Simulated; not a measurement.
# Na15F16, r2SCAN: a self-consistent calculation at fixed positions

Program: an electronic-structure code (development build), plane waves with its own PAW datasets. The cell is a crystal's, with a point defect. It was generated, and needn't be a real material.

## Input

Lengths are in Å, energies in eV and positions fractional. Keys for the starting density, mixing and convergence are left out.

```yaml
crystal:
  lattice:
    - [-4.59152003, 4.59152003, 4.59152003]
    - [4.59152003, -4.59152003, 4.59152003]
    - [4.59152003, 4.59152003, -4.59152003]
  atoms:
    - { symbol: Na, position: [0.0, 0.25, 0.75] }
    - { symbol: Na, position: [0.0, 0.5, 0.5] }
    - { symbol: Na, position: [0.0, 0.75, 0.25] }
    - { symbol: Na, position: [0.25, 0.0, 0.75] }
    - { symbol: Na, position: [0.25, 0.25, 0.5] }
    - { symbol: Na, position: [0.25, 0.5, 0.25] }
    - { symbol: Na, position: [0.25, 0.75, 0.0] }
    - { symbol: Na, position: [0.5, 0.0, 0.5] }
    - { symbol: Na, position: [0.5, 0.25, 0.25] }
    - { symbol: Na, position: [0.5, 0.5, 0.0] }
    - { symbol: Na, position: [0.5, 0.75, 0.75] }
    - { symbol: Na, position: [0.75, 0.0, 0.25] }
    - { symbol: Na, position: [0.75, 0.25, 0.0] }
    - { symbol: Na, position: [0.75, 0.5, 0.75] }
    - { symbol: Na, position: [0.75, 0.75, 0.5] }
    - { symbol: F, position: [0.5, 0.5, 0.5] }
    - { symbol: F, position: [0.5, 0.75, 0.25] }
    - { symbol: F, position: [0.5, 0.0, 0.0] }
    - { symbol: F, position: [0.5, 0.25, 0.75] }
    - { symbol: F, position: [0.75, 0.5, 0.25] }
    - { symbol: F, position: [0.75, 0.75, 0.0], spin: 0.1667 }
    - { symbol: F, position: [0.75, 0.0, 0.75], spin: 0.1667 }
    - { symbol: F, position: [0.75, 0.25, 0.5] }
    - { symbol: F, position: [0.0, 0.5, 0.0] }
    - { symbol: F, position: [0.0, 0.75, 0.75], spin: 0.1667 }
    - { symbol: F, position: [0.0, 0.0, 0.5] }
    - { symbol: F, position: [0.0, 0.25, 0.25], spin: 0.1667 }
    - { symbol: F, position: [0.25, 0.5, 0.75] }
    - { symbol: F, position: [0.25, 0.75, 0.5] }
    - { symbol: F, position: [0.25, 0.0, 0.25], spin: 0.1667 }
    - { symbol: F, position: [0.25, 0.25, 0.0], spin: 0.1667 }
kpoints:
  mp_grid: { grid: [3, 3, 3], shift: [0.0, 0.0, 0.0] }
magnetization:
  spin_polarized: true
scf:
  occupations: { method: fermi_dirac }
hamiltonian:
  pseudopotentials: { kind: paw }
  xc: r2scan
basis:
  ecutwfc: 500
```

## Result

- Free energy: -35326.4138 eV per cell, -1139.5617 eV per atom (its zero depends on the PAW datasets)
- Energy extrapolated to zero smearing: -35326.2534 eV per cell
- Valence electrons: 247
- k-points at the start of the run: 4
- Spin: collinear

Electrons near each atom are the smooth valence density's integral over a sphere (radii in Å: Na 1.40, F 0.96). The spheres may overlap, only waves up to 11 Å⁻¹ are summed, and the values aren't ionic charges. The spin moments are the program's own, from other spheres that don't overlap.

| Atom | Electrons | Spin moment, μB |
|---|---|---|
| Na 1 | 8.47 | 0.00 |
| Na 2 | 8.47 | 0.00 |
| Na 3 | 8.47 | 0.00 |
| Na 4 | 8.47 | 0.00 |
| Na 5 | 8.47 | 0.00 |
| Na 6 | 8.47 | 0.00 |
| Na 7 | 8.47 | 0.00 |
| Na 8 | 8.47 | 0.00 |
| Na 9 | 8.47 | 0.00 |
| Na 10 | 8.47 | 0.00 |
| Na 11 | 8.47 | 0.00 |
| Na 12 | 8.47 | 0.00 |
| Na 13 | 8.47 | 0.00 |
| Na 14 | 8.47 | 0.00 |
| Na 15 | 8.47 | 0.00 |
| F 16 | 6.75 | 0.01 |
| F 17 | 6.75 | 0.01 |
| F 18 | 6.75 | 0.01 |
| F 19 | 6.75 | 0.01 |
| F 20 | 6.75 | 0.01 |
| F 21 | 6.69 | 0.12 |
| F 22 | 6.69 | 0.12 |
| F 23 | 6.75 | 0.01 |
| F 24 | 6.75 | 0.01 |
| F 25 | 6.69 | 0.12 |
| F 26 | 6.75 | 0.01 |
| F 27 | 6.69 | 0.12 |
| F 28 | 6.75 | 0.01 |
| F 29 | 6.75 | 0.01 |
| F 30 | 6.69 | 0.12 |
| F 31 | 6.69 | 0.12 |

Long-wave Fourier components of the smooth valence density, as its integral over the cell times exp(-iG·r), in electrons:

| h k l | d, Å | Re | Im |
|---|---|---|---|
| 0 0 1 | 6.493 | -8.12 | 0.00 |
| 0 1 0 | 6.493 | -8.12 | 0.00 |
| 0 1 -1 | 6.493 | -8.12 | 0.00 |
| 1 0 0 | 6.493 | -8.12 | 0.00 |
| 1 0 -1 | 6.493 | -8.12 | 0.00 |
| 1 -1 0 | 6.493 | -8.12 | 0.00 |
| 1 1 -1 | 4.591 | -7.66 | 0.00 |
| 1 -1 1 | 4.591 | -7.66 | 0.00 |
| 1 -1 -1 | 4.591 | -7.66 | 0.00 |
| 0 1 1 | 3.749 | -7.14 | 0.00 |
| 0 1 -2 | 3.749 | -7.14 | 0.00 |
| 0 2 -1 | 3.749 | -7.14 | 0.00 |
| 1 0 1 | 3.749 | -7.14 | 0.00 |
| 1 0 -2 | 3.749 | -7.14 | 0.00 |

This state isn't known to be the ground state.
